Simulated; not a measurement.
# Cd3SbSe4, a composed functional: a self-consistent calculation at fixed positions

Program: an electronic-structure code (development build), plane waves with its own PAW datasets. The cell is a known structure type with other elements put in, then strained and with its atoms displaced. It was generated, and needn't be a real material.

## Input

Lengths are in Å, energies in eV and positions fractional. Keys for the starting density, mixing and convergence are left out.

```yaml
crystal:
  lattice:
    - [-0.025412, 6.069585, -0.087774]
    - [5.935486, -0.025412, -0.012432]
    - [2.967423, 3.109536, -6.109972]
  atoms:
    - { symbol: Cd, position: [0.536922, 0.474903, 0.00678] }
    - { symbol: Sb, position: [0.016032, 0.001174, 0.99401] }
    - { symbol: Se, position: [0.589667, 0.624064, 0.252317] }
    - { symbol: Se, position: [0.390948, 0.865845, 0.763667] }
    - { symbol: Se, position: [0.107975, 0.104943, 0.307664] }
    - { symbol: Se, position: [0.895683, 0.435949, 0.705808] }
    - { symbol: Cd, position: [0.743339, 0.267483, 0.519045] }
    - { symbol: Cd, position: [0.237737, 0.740617, 0.527443] }
kpoints:
  mp_grid: { grid: [4, 4, 3], shift: [0.0, 0.5, 0.5] }
magnetization:
  spin_polarized: false
scf:
  occupations: { method: fermi_dirac }
  lower_state_search: "off"
hamiltonian:
  pseudopotentials: { kind: paw }
  xc:
    exchange: { pbe: { weight: 1.0, kappa: 0.454, mu: 0.1674 } }
    correlation: lda
total_charge: -1
basis:
  ecutwfc: 420
```

## Result

- Free energy: -53158.1590 eV per cell, -6644.7699 eV per atom (its zero depends on the PAW datasets)
- Energy extrapolated to zero smearing: -53158.0702 eV per cell
- Valence electrons: 140
- k-points at the start of the run: 24
- Spin: not polarised

Electrons near each atom are the smooth valence density's integral over a sphere (radii in Å: Cd 1.40, Sb 1.40, Se 1.40). The spheres may overlap, only waves up to 11 Å⁻¹ are summed, and the values aren't ionic charges.

| Atom | Electrons |
|---|---|
| Cd 1 | 18.93 |
| Sb 2 | 13.12 |
| Se 3 | 15.21 |
| Se 4 | 15.20 |
| Se 5 | 15.17 |
| Se 6 | 15.48 |
| Cd 7 | 18.92 |
| Cd 8 | 19.14 |

Long-wave Fourier components of the smooth valence density, as its integral over the cell times exp(-iG·r), in electrons:

| h k l | d, Å | Re | Im |
|---|---|---|---|
| 0 0 1 | 6.058 | -12.7 | 5.22 |
| 1 0 1 | 5.489 | -12.0 | 5.35 |
| 1 0 0 | 5.364 | -4.60 | 1.11 |
| 0 1 1 | 5.339 | -5.67 | -0.17 |
| 0 1 0 | 5.321 | -10.2 | 3.45 |
| 1 -1 0 | 4.261 | -5.57 | -8.54 |
| 1 1 1 | 4.225 | -4.81 | -4.85 |
| 1 -1 1 | 3.514 | 53.8 | -53.4 |
| 1 1 2 | 3.504 | 58.3 | 35.8 |
| 1 -1 -1 | 3.457 | 46.5 | 47.0 |
| 1 1 0 | 3.428 | 52.3 | -46.4 |
| 1 0 2 | 3.408 | 8.85 | 4.32 |
| 0 1 2 | 3.346 | -2.04 | 5.21 |
| 0 1 -1 | 3.332 | 1.89 | 4.41 |

This state isn't known to be the ground state.
